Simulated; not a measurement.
# YbP2Ni2, r2SCAN: a self-consistent calculation at fixed positions

Program: an electronic-structure code (development build), plane waves with its own PAW datasets. The cell is a slab in vacuum. It was generated, and needn't be a real material.

## Input

Lengths are in Å, energies in eV and positions fractional. Keys for the starting density, mixing and convergence are left out.

```yaml
crystal:
  lattice:
    - [3.688988, 0.0, 0.0]
    - [-0.144403, -3.694807, 0.0]
    - [0.0, 0.0, 15.954625]
  atoms:
    - { symbol: Yb, position: [0.417687, 0.525603, 0.260057], spin: 1.0 }
    - { symbol: P, position: [0.438606, 0.554918, 0.038456] }
    - { symbol: P, position: [0.948938, 0.015018, 0.189261] }
    - { symbol: Ni, position: [0.439942, 0.043518, 0.111862], spin: -2.0 }
    - { symbol: Ni, position: [0.919517, 0.558697, 0.111155], spin: -2.0 }
kpoints:
  mp_grid: { grid: [5, 5, 1], shift: [0.5, 0.0, 0.0] }
magnetization:
  spin_polarized: true
scf:
  occupations: { method: fermi_dirac }
hamiltonian:
  pseudopotentials: { kind: paw }
  xc: r2scan
basis:
  ecutwfc: 500
```

## Result

- Free energy: -27016.9373 eV per cell, -5403.3875 eV per atom (its zero depends on the PAW datasets)
- Energy extrapolated to zero smearing: -27016.8417 eV per cell
- Valence electrons: 70
- k-points at the start of the run: 13
- Spin: collinear, with every site's spin moment under 0.01 μB

Electrons near each atom are the smooth valence density's integral over a sphere (radii in Å: Yb 1.40, P 1.39, Ni 1.38). The spheres may overlap, only waves up to 11 Å⁻¹ are summed, and the values aren't ionic charges.

| Atom | Electrons |
|---|---|
| Yb 1 | 22.12 |
| P 2 | 4.92 |
| P 3 | 5.22 |
| Ni 4 | 18.40 |
| Ni 5 | 18.44 |

Long-wave Fourier components of the smooth valence density, as its integral over the cell times exp(-iG·r), in electrons:

| h k l | d, Å | Re | Im |
|---|---|---|---|
| 0 0 1 | 15.955 | 32.3 | -52.1 |
| 0 0 2 | 7.977 | -15.7 | -36.2 |
| 0 0 3 | 5.318 | -13.4 | -8.48 |
| 0 0 4 | 3.989 | -8.46 | -14.1 |
| 0 1 0 | 3.695 | -17.3 | 4.88 |
| 1 0 0 | 3.686 | -16.5 | -7.41 |
| 0 1 1 | 3.599 | 3.79 | 17.2 |
| 0 1 -1 | 3.599 | -3.65 | -14.1 |
| 1 0 1 | 3.592 | -8.24 | 15.8 |
| 1 0 -1 | 3.592 | 6.37 | -13.3 |
| 0 1 2 | 3.353 | 14.8 | -4.78 |
| 0 1 -2 | 3.353 | 12.5 | 1.35 |
| 1 0 2 | 3.346 | 14.5 | 6.18 |
| 1 0 -2 | 3.346 | 8.99 | 9.20 |

This state isn't known to be the ground state.
